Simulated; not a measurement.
# Au3Mg3, PBE: a self-consistent calculation at fixed positions

Program: an electronic-structure code (development build), plane waves with its own PAW datasets. The cell is a slab in vacuum. It was generated, and needn't be a real material.

## Input

Lengths are in Å, energies in eV and positions fractional. Keys for the starting density, mixing and convergence are left out.

```yaml
crystal:
  lattice:
    - [4.671218, 0.0, 0.0]
    - [0.000579, -3.301826, 0.0]
    - [0.0, 0.0, 14.469762]
  atoms:
    - { symbol: Au, position: [0.768231, 0.978266, 0.084769] }
    - { symbol: Au, position: [0.247345, 0.983571, 0.24111] }
    - { symbol: Au, position: [0.751162, 0.977386, 0.402179] }
    - { symbol: Mg, position: [0.239641, 0.493303, 0.075231] }
    - { symbol: Mg, position: [0.762676, 0.486721, 0.240178] }
    - { symbol: Mg, position: [0.25374, 0.494909, 0.404694] }
kpoints:
  mp_grid: { grid: [4, 5, 1], shift: [0.0, 0.5, 0.0] }
magnetization:
  spin_polarized: false
scf:
  occupations: { method: fermi_dirac }
  lower_state_search: "off"
hamiltonian:
  pseudopotentials: { kind: paw }
  xc: pbe
basis:
  ecutwfc: 420
```

## Result

- Free energy: -45221.5039 eV per cell, -7536.9173 eV per atom (its zero depends on the PAW datasets)
- Energy extrapolated to zero smearing: -45221.4684 eV per cell
- Valence electrons: 87
- k-points at the start of the run: 11
- Spin: not polarised

Electrons near each atom are the smooth valence density's integral over a sphere (radii in Å: Au 1.40, Mg 1.40). The spheres may overlap, only waves up to 11 Å⁻¹ are summed, and the values aren't ionic charges.

| Atom | Electrons |
|---|---|
| Au 1 | 17.81 |
| Au 2 | 17.84 |
| Au 3 | 17.78 |
| Mg 4 | 8.90 |
| Mg 5 | 9.03 |
| Mg 6 | 8.89 |

Long-wave Fourier components of the smooth valence density, as its integral over the cell times exp(-iG·r), in electrons:

| h k l | d, Å | Re | Im |
|---|---|---|---|
| 0 0 1 | 14.470 | 3.09 | -58.4 |
| 0 0 2 | 7.235 | -3.46 | -0.80 |
| 0 0 3 | 4.823 | 2.80 | -23.5 |
| 1 0 0 | 4.671 | 3.16 | 7.21 |
| 1 0 1 | 4.445 | 3.17 | -2.26 |
| 1 0 -1 | 4.445 | 1.04 | 1.73 |
| 1 0 2 | 3.924 | -0.51 | 8.53 |
| 1 0 -2 | 3.924 | 0.91 | 12.6 |
| 0 0 4 | 3.617 | -5.32 | -0.18 |
| 1 0 3 | 3.356 | 15.7 | 0.01 |
| 1 0 -3 | 3.356 | -16.0 | 2.18 |
| 0 1 0 | 3.302 | 15.7 | 3.69 |
| 0 1 1 | 3.219 | 2.62 | -11.0 |
| 0 1 -1 | 3.219 | -1.96 | 11.0 |

This state isn't known to be the ground state.
